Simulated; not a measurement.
# OsO2Ca2Br2, r2SCAN with spin-orbit coupling: a self-consistent calculation at fixed positions

Program: an electronic-structure code (development build), plane waves with its own PAW datasets. The cell is a known structure type with other elements put in, at an estimated volume. It was generated, and needn't be a real material.

## Input

Lengths are in Å, energies in eV and positions fractional. Keys for the starting density, mixing and convergence are left out.

```yaml
crystal:
  lattice:
    - [0.0, 3.900032, 0.0]
    - [3.900032, 0.0, 0.0]
    - [1.950016, 1.950016, -8.687763]
  atoms:
    - { symbol: Os, position: [0.0, 0.0, 0.0], spin: 2, spin_axis: [0.21394, 0.21394, -0.95313] }
    - { symbol: O, position: [0.5, 0.0, 0.0] }
    - { symbol: O, position: [0.0, 0.5, 0.0] }
    - { symbol: Ca, position: [0.4097, 0.4097, 0.1806] }
    - { symbol: Ca, position: [0.5903, 0.5903, 0.8194] }
    - { symbol: Br, position: [0.1707, 0.1707, 0.6586] }
    - { symbol: Br, position: [0.8293, 0.8293, 0.3414] }
kpoints:
  mp_grid: { grid: [5, 5, 2], shift: [0.0, 0.0, 0.5] }
magnetization:
  noncollinear: true
  spin_orbit: true
scf:
  occupations: { method: fermi_dirac, width: 0.0291 }
hamiltonian:
  pseudopotentials: { kind: paw_fr }
  xc: r2scan
basis:
  ecutwfc: 500
```

## Result

- Free energy: -21737.5623 eV per cell, -3105.3660 eV per atom (its zero depends on the PAW datasets)
- Energy extrapolated to zero smearing: -21737.5578 eV per cell
- Valence electrons: 62
- k-points at the start of the run: 15
- Spin: spinor wavefunctions
- Total spin moment of the cell: about (0.4, 0.4, -1.7) μB

Electrons near each atom are the smooth valence density's integral over a sphere (radii in Å: Os 1.40, O 0.95, Ca 1.40, Br 1.40). The spheres may overlap, only waves up to 11 Å⁻¹ are summed, and the values aren't ionic charges. The spin moments are the program's own, under a smooth weight round each atom that overlaps its neighbours', so an atom can show some of a neighbour's spin and they needn't add up to the total.

| Atom | Electrons | Spin moment (x, y, z), μB |
|---|---|---|
| Os 1 | 15.53 | 0.21, 0.21, -0.98 |
| O 2 | 5.87 | 0.06, 0.06, -0.27 |
| O 3 | 5.87 | 0.06, 0.06, -0.27 |
| Ca 4 | 8.46 | 0.00, 0.00, 0.00 |
| Ca 5 | 8.46 | 0.00, 0.00, 0.00 |
| Br 6 | 6.14 | 0.01, 0.01, -0.05 |
| Br 7 | 6.14 | 0.01, 0.01, -0.05 |

Long-wave Fourier components of the smooth valence density, as its integral over the cell times exp(-iG·r), in electrons:

| h k l | d, Å | Re | Im |
|---|---|---|---|
| 0 0 1 | 8.688 | 27.2 | 0.00 |
| 0 0 2 | 4.344 | 9.55 | 0.00 |
| 0 1 0 | 3.805 | 3.89 | 0.00 |
| 0 1 1 | 3.805 | 3.89 | 0.00 |
| 1 0 0 | 3.805 | 3.89 | 0.00 |
| 1 0 1 | 3.805 | 3.89 | 0.00 |
| 0 1 2 | 3.235 | 4.65 | 0.00 |
| 0 1 -1 | 3.235 | 4.65 | 0.00 |
| 1 0 2 | 3.235 | 4.65 | 0.00 |
| 1 0 -1 | 3.235 | 4.65 | 0.00 |
| 0 0 3 | 2.896 | 12.0 | 0.00 |
| 1 1 1 | 2.758 | 15.1 | 0.00 |
| 1 -1 0 | 2.758 | 15.1 | 0.00 |
| 1 1 0 | 2.628 | 1.68 | 0.00 |

This state isn't known to be the ground state.
